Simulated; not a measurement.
# Tl3Se3As, PBEsol: a self-consistent calculation at fixed positions

Program: an electronic-structure code (development build), plane waves with its own PAW datasets. The cell is strained, with displaced atoms. It was generated, and needn't be a real material.

## Input

Lengths are in Å, energies in eV and positions fractional. Keys for the starting density, mixing and convergence are left out.

```yaml
crystal:
  lattice:
    - [5.14784, 2.846776, 2.417984]
    - [-5.139193, 2.833929, 2.415419]
    - [-0.006803, -5.625949, 2.350713]
  atoms:
    - { symbol: Tl, position: [0.220677, 0.221662, 0.563254] }
    - { symbol: Tl, position: [0.585848, 0.23038, 0.211835] }
    - { symbol: Tl, position: [0.182245, 0.620025, 0.241494] }
    - { symbol: Se, position: [0.616342, 0.640824, 0.053418] }
    - { symbol: Se, position: [0.03902, 0.671236, 0.642432] }
    - { symbol: Se, position: [0.654083, 0.994298, 0.639325] }
    - { symbol: As, position: [0.741502, 0.758396, 0.770065] }
kpoints:
  mp_grid: { grid: [3, 3, 4], shift: [0.0, 0.5, 0.0] }
magnetization:
  spin_polarized: false
scf:
  occupations: { method: fermi_dirac }
  lower_state_search: "off"
hamiltonian:
  pseudopotentials: { kind: paw }
  xc: pbesol
basis:
  ecutwfc: 420
```

## Result

- Free energy: -54971.7739 eV per cell, -7853.1106 eV per atom (its zero depends on the PAW datasets)
- Energy extrapolated to zero smearing: -54971.7188 eV per cell
- Valence electrons: 102
- k-points at the start of the run: 19
- Spin: not polarised

Electrons near each atom are the smooth valence density's integral over a sphere (radii in Å: Tl 1.40, Se 1.40, As 1.40). The spheres may overlap, only waves up to 11 Å⁻¹ are summed, and the values aren't ionic charges.

| Atom | Electrons |
|---|---|
| Tl 1 | 11.16 |
| Tl 2 | 11.17 |
| Tl 3 | 11.20 |
| Se 4 | 14.99 |
| Se 5 | 14.95 |
| Se 6 | 15.32 |
| As 7 | 14.58 |

Long-wave Fourier components of the smooth valence density, as the integral over the cell of the density times exp(-iG·r), in electrons:

| h k l | d, Å | Re | Im |
|---|---|---|---|
| 1 0 0 | 5.588 | -8.24 | 16.1 |
| 0 1 0 | 5.581 | -5.38 | 23.3 |
| 0 0 1 | 5.436 | -9.44 | 13.5 |
| 1 -1 0 | 5.144 | 4.07 | 0.84 |
| 1 0 -1 | 4.953 | -0.76 | 2.80 |
| 0 1 -1 | 4.943 | 3.22 | -4.89 |
| 1 -1 -1 | 3.739 | 17.5 | -12.1 |
| 1 -1 1 | 3.734 | 8.07 | 11.1 |
| 1 1 -1 | 3.672 | 17.1 | 7.49 |
| 1 1 0 | 3.325 | -22.5 | 20.4 |
| 0 1 1 | 3.316 | -27.1 | 21.2 |
| 1 0 1 | 3.316 | -27.0 | 21.4 |
| 2 -1 0 | 3.050 | -16.6 | 2.38 |
| 1 -2 0 | 3.046 | -0.42 | 4.92 |

This state isn't known to be the ground state.
